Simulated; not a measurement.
# Cs3AlF6, a composed functional: a self-consistent calculation at fixed positions

Program: an electronic-structure code (development build), plane waves with its own PAW datasets. The cell is strained, with displaced atoms. It was generated, and needn't be a real material.

## Input

Lengths are in Å, energies in eV and positions fractional. Keys for the starting density, mixing and convergence are left out.

```yaml
crystal:
  lattice:
    - [-0.001537, 4.602212, 4.621848]
    - [4.615734, -0.001474, 4.621785]
    - [4.605366, 4.591781, 0.008894]
  atoms:
    - { symbol: Cs, position: [0.203082, 0.278867, 0.253662] }
    - { symbol: Cs, position: [0.74487, 0.732782, 0.793465] }
    - { symbol: Cs, position: [0.000392, 0.004955, 0.963593] }
    - { symbol: Al, position: [0.530192, 0.519222, 0.450003] }
    - { symbol: F, position: [0.282469, 0.65537, 0.335397] }
    - { symbol: F, position: [0.312462, 0.718959, 0.673707] }
    - { symbol: F, position: [0.704676, 0.307316, 0.699558] }
    - { symbol: F, position: [0.684265, 0.302191, 0.28648] }
    - { symbol: F, position: [0.328439, 0.371708, 0.681356] }
    - { symbol: F, position: [0.691324, 0.6906, 0.317344] }
kpoints:
  mp_grid: { grid: [2, 2, 2], shift: [0, 0, 0] }
magnetization:
  spin_polarized: false
scf:
  occupations: { method: fermi_dirac }
hamiltonian:
  pseudopotentials: { kind: paw }
  xc: { exchange: pbesol, correlation: pbesol, exx: { coeff: 0.101 } }
total_charge: -1
basis:
  ecutwfc: 420
```

## Result

The hybrid ran on the mesh above. Its free energy and density were then corrected to a 4×4×4 mesh, by adding the change that a PBEsol run showed between the two meshes.

- Free energy: -22128.2344 eV per cell, -2212.8234 eV per atom (its zero depends on the PAW datasets)
- Valence electrons: 73
- k-points at the start of the run: 8
- Spin: not polarised

Electrons near each atom are the smooth valence density's integral over a sphere (radii in Å: Cs 1.40, Al 1.40, F 0.96). The spheres may overlap, only waves up to 11 Å⁻¹ are summed, and the values aren't ionic charges.

| Atom | Electrons |
|---|---|
| Cs 1 | 6.72 |
| Cs 2 | 6.72 |
| Cs 3 | 6.78 |
| Al 4 | 6.22 |
| F 5 | 6.79 |
| F 6 | 6.75 |
| F 7 | 6.75 |
| F 8 | 6.77 |
| F 9 | 6.84 |
| F 10 | 6.86 |

Long-wave Fourier components of the smooth valence density, as its integral over the cell times exp(-iG·r), in electrons:

| h k l | d, Å | Re | Im |
|---|---|---|---|
| 1 0 0 | 5.326 | -7.79 | 0.55 |
| 0 1 0 | 5.326 | -13.6 | 0.93 |
| 1 1 1 | 5.324 | -9.21 | 2.67 |
| 0 0 1 | 5.310 | -9.51 | 0.81 |
| 1 1 0 | 4.617 | 14.3 | 1.12 |
| 0 1 1 | 4.611 | 10.9 | 0.31 |
| 1 0 1 | 4.598 | 11.7 | 2.89 |
| 1 2 1 | 3.266 | 7.33 | 4.02 |
| 2 1 1 | 3.261 | 5.66 | 3.48 |
| 1 -1 0 | 3.260 | 4.15 | 2.87 |
| 1 0 -1 | 3.260 | 5.89 | 4.29 |
| 0 1 -1 | 3.255 | 8.72 | -2.90 |
| 1 1 2 | 3.252 | 2.39 | -3.66 |
| 2 2 1 | 2.785 | 11.7 | -4.58 |

This state isn't known to be the ground state.
